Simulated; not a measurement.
# HGeTeCa, r2SCAN: a self-consistent calculation at fixed positions

Program: an electronic-structure code (development build), plane waves with its own PAW datasets. The cell is a known structure type with other elements put in, at an estimated volume. It was generated, and needn't be a real material.

## Input

Lengths are in Å, energies in eV and positions fractional. Keys for the starting density, mixing and convergence are left out.

```yaml
crystal:
  lattice:
    - [2.264619, 3.922431, 0.0]
    - [-2.264619, 3.922431, 0.0]
    - [0.0, 0.0, 5.131078]
  atoms:
    - { symbol: H, position: [0.6667, 0.6666, 0.964] }
    - { symbol: Ge, position: [0.3333, 0.3334, 0.4465] }
    - { symbol: Te, position: [0.6667, 0.6666, 0.6164] }
    - { symbol: Ca, position: [0.0, 0.0, 0.0] }
kpoints:
  mp_grid: { grid: [5, 5, 4], shift: [0.0, 0.0, 0.0] }
magnetization:
  spin_polarized: false
scf:
  occupations: { method: fermi_dirac }
  lower_state_search: "off"
hamiltonian:
  pseudopotentials: { kind: paw }
  xc: r2scan
basis:
  ecutwfc: 500
```

## Result

- Free energy: -13134.5124 eV per cell, -3283.6281 eV per atom (its zero depends on the PAW datasets)
- Energy extrapolated to zero smearing: -13134.4707 eV per cell
- Valence electrons: 41
- k-points at the start of the run: 33
- Spin: not polarised

Electrons near each atom are the smooth valence density's integral over a sphere (radii in Å: H 0.66, Ge 1.40, Te 1.40, Ca 1.40). The spheres may overlap, only waves up to 11 Å⁻¹ are summed, and the values aren't ionic charges.

| Atom | Electrons |
|---|---|
| H 1 | 0.67 |
| Ge 2 | 12.77 |
| Te 3 | 14.23 |
| Ca 4 | 8.32 |

Long-wave Fourier components of the smooth valence density, as its integral over the cell times exp(-iG·r), in electrons:

| h k l | d, Å | Re | Im |
|---|---|---|---|
| 0 0 1 | 5.131 | -12.5 | 4.84 |
| 0 1 0 | 3.922 | -4.95 | 1.00 |
| 1 0 0 | 3.922 | -4.94 | 1.00 |
| 1 1 0 | 3.922 | -4.94 | -1.00 |
| 0 1 1 | 3.116 | 5.11 | 0.78 |
| 0 1 -1 | 3.116 | 22.1 | 4.08 |
| 1 0 1 | 3.116 | 5.10 | 0.78 |
| 1 0 -1 | 3.116 | 22.1 | 4.08 |
| 1 1 1 | 3.116 | 22.1 | -4.08 |
| 1 1 -1 | 3.116 | 5.10 | -0.78 |
| 0 0 2 | 2.566 | 12.9 | -2.53 |
| 1 -1 0 | 2.265 | 19.8 | 0.00 |
| 1 2 0 | 2.265 | 19.8 | 0.00 |
| 2 1 0 | 2.265 | 19.8 | 0.00 |

This state isn't known to be the ground state.
